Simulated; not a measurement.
# Ni4B4La3C3, PBE: a self-consistent calculation at fixed positions

Program: an electronic-structure code (development build), plane waves with its own PAW datasets. The cell is a known structure type with other elements put in, then strained and with its atoms displaced. It was generated, and needn't be a real material.

## Input

Lengths are in Å, energies in eV and positions fractional. Keys for the starting density, mixing and convergence are left out.

```yaml
crystal:
  lattice:
    - [-0.029898, 3.602994, -0.002711]
    - [3.770636, -0.029898, -0.055052]
    - [2.068699, 1.796314, -13.289713]
  atoms:
    - { symbol: Ni, position: [0.092137, 0.601565, 0.78413] }
    - { symbol: Ni, position: [0.55068, 0.076882, 0.801459] }
    - { symbol: Ni, position: [0.852544, 0.408315, 0.207355] }
    - { symbol: Ni, position: [0.403252, 0.898128, 0.19962] }
    - { symbol: B, position: [0.185396, 0.162946, 0.695447] }
    - { symbol: B, position: [0.871119, 0.828249, 0.297051] }
    - { symbol: B, position: [0.559504, 0.523345, 0.901391] }
    - { symbol: B, position: [0.435772, 0.428364, 0.117847] }
    - { symbol: La, position: [0.995988, 0.023088, 0.992743] }
    - { symbol: C, position: [0.167796, 0.227037, 0.5805] }
    - { symbol: C, position: [0.770589, 0.818104, 0.402902] }
    - { symbol: C, position: [0.496347, 0.543399, 0.003186] }
    - { symbol: La, position: [0.253774, 0.342225, 0.400071] }
    - { symbol: La, position: [0.721443, 0.648028, 0.600377] }
kpoints:
  mp_grid: { grid: [5, 5, 2], shift: [0.0, 0.0, 0.5] }
magnetization:
  spin_polarized: false
scf:
  occupations: { method: methfessel_paxton, width: 0.046 }
  lower_state_search: "off"
hamiltonian:
  pseudopotentials: { kind: paw }
  xc: pbe
basis:
  ecutwfc: 420
```

## Result

- Free energy: -43488.1153 eV per cell, -3106.2939 eV per atom (its zero depends on the PAW datasets)
- Energy extrapolated to zero smearing: -43488.1152 eV per cell
- Valence electrons: 129
- k-points at the start of the run: 25
- Spin: not polarised

Electrons near each atom are the smooth valence density's integral over a sphere (radii in Å: Ni 1.38, B 1.15, La 1.40, C 1.06). The spheres may overlap, only waves up to 11 Å⁻¹ are summed, and the values aren't ionic charges.

| Atom | Electrons |
|---|---|
| Ni 1 | 17.73 |
| Ni 2 | 17.77 |
| Ni 3 | 17.89 |
| Ni 4 | 17.87 |
| B 5 | 3.14 |
| B 6 | 3.39 |
| B 7 | 3.41 |
| B 8 | 3.18 |
| La 9 | 8.37 |
| C 10 | 4.01 |
| C 11 | 4.03 |
| C 12 | 4.36 |
| La 13 | 8.48 |
| La 14 | 8.48 |

Long-wave Fourier components of the smooth valence density, as its integral over the cell times exp(-iG·r), in electrons:

| h k l | d, Å | Re | Im |
|---|---|---|---|
| 0 0 1 | 13.257 | 13.1 | -0.05 |
| 0 0 2 | 6.628 | -39.1 | -0.77 |
| 0 0 3 | 4.419 | -30.3 | 0.02 |
| 0 1 1 | 3.747 | 3.82 | 1.75 |
| 0 1 0 | 3.716 | -3.03 | 1.82 |
| 1 0 1 | 3.571 | 0.78 | 2.08 |
| 1 0 0 | 3.569 | -3.08 | -0.13 |
| 0 1 2 | 3.505 | 2.73 | 0.14 |
| 0 1 -1 | 3.430 | 5.94 | -0.72 |
| 1 0 2 | 3.338 | 6.00 | 0.38 |
| 1 0 -1 | 3.334 | -10.1 | -1.18 |
| 0 0 4 | 3.314 | 18.7 | 2.43 |
| 0 1 3 | 3.116 | -1.87 | 0.05 |
| 0 1 -2 | 3.030 | -1.06 | -6.45 |

This state isn't known to be the ground state.
